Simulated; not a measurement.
# Ba2Ag2Bi2, LDA: a self-consistent calculation at fixed positions

Program: an electronic-structure code (development build), plane waves with its own PAW datasets. The cell is a slab in vacuum. It was generated, and needn't be a real material.

## Input

Lengths are in Å, energies in eV and positions fractional. Keys for the starting density, mixing and convergence are left out.

```yaml
crystal:
  lattice:
    - [4.969457, 0.0, 0.0]
    - [0.006107, -9.173061, 0.0]
    - [0.0, 0.0, 19.76310882]
  atoms:
    - { symbol: Ba, position: [0.622588, 0.012561, 0.56047492] }
    - { symbol: Ba, position: [0.567356, 0.479522, 0.56990572] }
    - { symbol: Ag, position: [0.077679, 0.196267, 0.5058294] }
    - { symbol: Ag, position: [0.546186, 0.728601, 0.43483952] }
    - { symbol: Bi, position: [0.011605, 0.749355, 0.49746323] }
    - { symbol: Bi, position: [0.581346, 0.250037, 0.43009428] }
kpoints:
  mp_grid: { grid: [4, 2, 1], shift: [0.5, 0.5, 0.0] }
magnetization:
  spin_polarized: false
scf:
  occupations: { method: fermi_dirac }
  lower_state_search: "off"
hamiltonian:
  pseudopotentials: { kind: paw }
  xc: lda
efield:
  axis: 3
  dipole_correction: true
basis:
  ecutwfc: 420
```

## Result

- Free energy: -50645.3049 eV per cell, -8440.8842 eV per atom (its zero depends on the PAW datasets)
- Energy extrapolated to zero smearing: -50645.2365 eV per cell
- Valence electrons: 88
- k-points at the start of the run: 4
- Spin: not polarised

Electrons near each atom are the smooth valence density's integral over a sphere (radii in Å: Ba 1.40, Ag 1.40, Bi 1.40). The spheres may overlap, only waves up to 11 Å⁻¹ are summed, and the values aren't ionic charges.

| Atom | Electrons |
|---|---|
| Ba 1 | 7.38 |
| Ba 2 | 7.32 |
| Ag 3 | 18.02 |
| Ag 4 | 17.99 |
| Bi 5 | 12.93 |
| Bi 6 | 12.82 |

Long-wave Fourier components of the smooth valence density, as its integral over the cell times exp(-iG·r), in electrons:

| h k l | d, Å | Re | Im |
|---|---|---|---|
| 0 0 1 | 19.763 | -82.0 | -5.76 |
| 0 0 2 | 9.882 | 65.9 | 10.5 |
| 0 1 0 | 9.173 | 3.60 | -0.90 |
| 0 1 1 | 8.320 | -1.21 | 1.64 |
| 0 1 -1 | 8.320 | -6.67 | 0.12 |
| 0 1 2 | 6.723 | -0.49 | -2.55 |
| 0 1 -2 | 6.723 | 10.1 | 0.58 |
| 0 0 3 | 6.588 | -44.7 | -13.1 |
| 0 1 3 | 5.351 | 1.61 | 3.90 |
| 0 1 -3 | 5.351 | -13.2 | -0.84 |
| 1 0 0 | 4.970 | -9.76 | 8.82 |
| 0 0 4 | 4.941 | 23.8 | 13.0 |
| 1 0 1 | 4.819 | 8.42 | -0.49 |
| 1 0 -1 | 4.819 | 4.73 | -13.9 |

This state isn't known to be the ground state.
